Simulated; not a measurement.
# V2Si4, PBE: a self-consistent calculation at fixed positions

Program: an electronic-structure code (development build), plane waves with its own PAW datasets. The cell is a known structure type with other elements put in, at an estimated volume. It was generated, and needn't be a real material.

## Input

Lengths are in Å, energies in eV and positions fractional. Keys for the starting density, mixing and convergence are left out.

```yaml
crystal:
  lattice:
    - [0.0, 4.569153, 0.0]
    - [0.0, -2.284576, 4.215863]
    - [3.972464, 2.284576, 0.0]
  atoms:
    - { symbol: V, position: [0.0, 0.0, 0.0] }
    - { symbol: V, position: [0.25, 0.5, 0.5] }
    - { symbol: Si, position: [0.67, 0.0, 0.66] }
    - { symbol: Si, position: [0.33, 0.0, 0.34] }
    - { symbol: Si, position: [0.58, 0.5, 0.84] }
    - { symbol: Si, position: [0.92, 0.5, 0.16] }
kpoints:
  mp_grid: { grid: [5, 4, 5], shift: [0.0, 0.5, 0.5] }
magnetization:
  spin_polarized: false
scf:
  occupations: { method: fermi_dirac }
  lower_state_search: "off"
hamiltonian:
  pseudopotentials: { kind: paw }
  xc: pbe
basis:
  ecutwfc: 420
```

## Result

- Free energy: -8370.7755 eV per cell, -1395.1292 eV per atom (its zero depends on the PAW datasets)
- Energy extrapolated to zero smearing: -8370.7102 eV per cell
- Valence electrons: 42
- k-points at the start of the run: 30
- Spin: not polarised

Electrons near each atom are the smooth valence density's integral over a sphere (radii in Å: V 1.40, Si 1.40). The spheres may overlap, only waves up to 11 Å⁻¹ are summed, and the values aren't ionic charges.

| Atom | Electrons |
|---|---|
| V 1 | 12.66 |
| V 2 | 12.66 |
| Si 3 | 3.77 |
| Si 4 | 3.77 |
| Si 5 | 3.77 |
| Si 6 | 3.77 |

Long-wave Fourier components of the smooth valence density, as its integral over the cell times exp(-iG·r), in electrons:

| h k l | d, Å | Re | Im |
|---|---|---|---|
| 1 0 0 | 3.585 | 7.86 | -7.86 |
| 1 -1 0 | 3.585 | 7.86 | 7.86 |
| 1 -1 1 | 3.585 | 7.86 | -7.86 |
| 1 0 1 | 3.585 | 7.86 | 7.86 |
| 0 1 1 | 2.891 | 14.3 | 0.00 |
| 0 1 -1 | 2.891 | 14.3 | 0.00 |
| 1 1 0 | 2.292 | 6.30 | 6.30 |
| 1 1 1 | 2.292 | 6.30 | -6.30 |
| 1 -2 0 | 2.292 | 6.30 | -6.30 |
| 1 -2 1 | 2.292 | 6.30 | 6.30 |
| 1 -1 2 | 2.211 | 6.83 | 6.83 |
| 1 0 2 | 2.211 | 6.83 | -6.83 |
| 1 0 -1 | 2.211 | 6.83 | 6.83 |
| 1 -1 -1 | 2.211 | 6.83 | -6.83 |

This state isn't known to be the ground state.
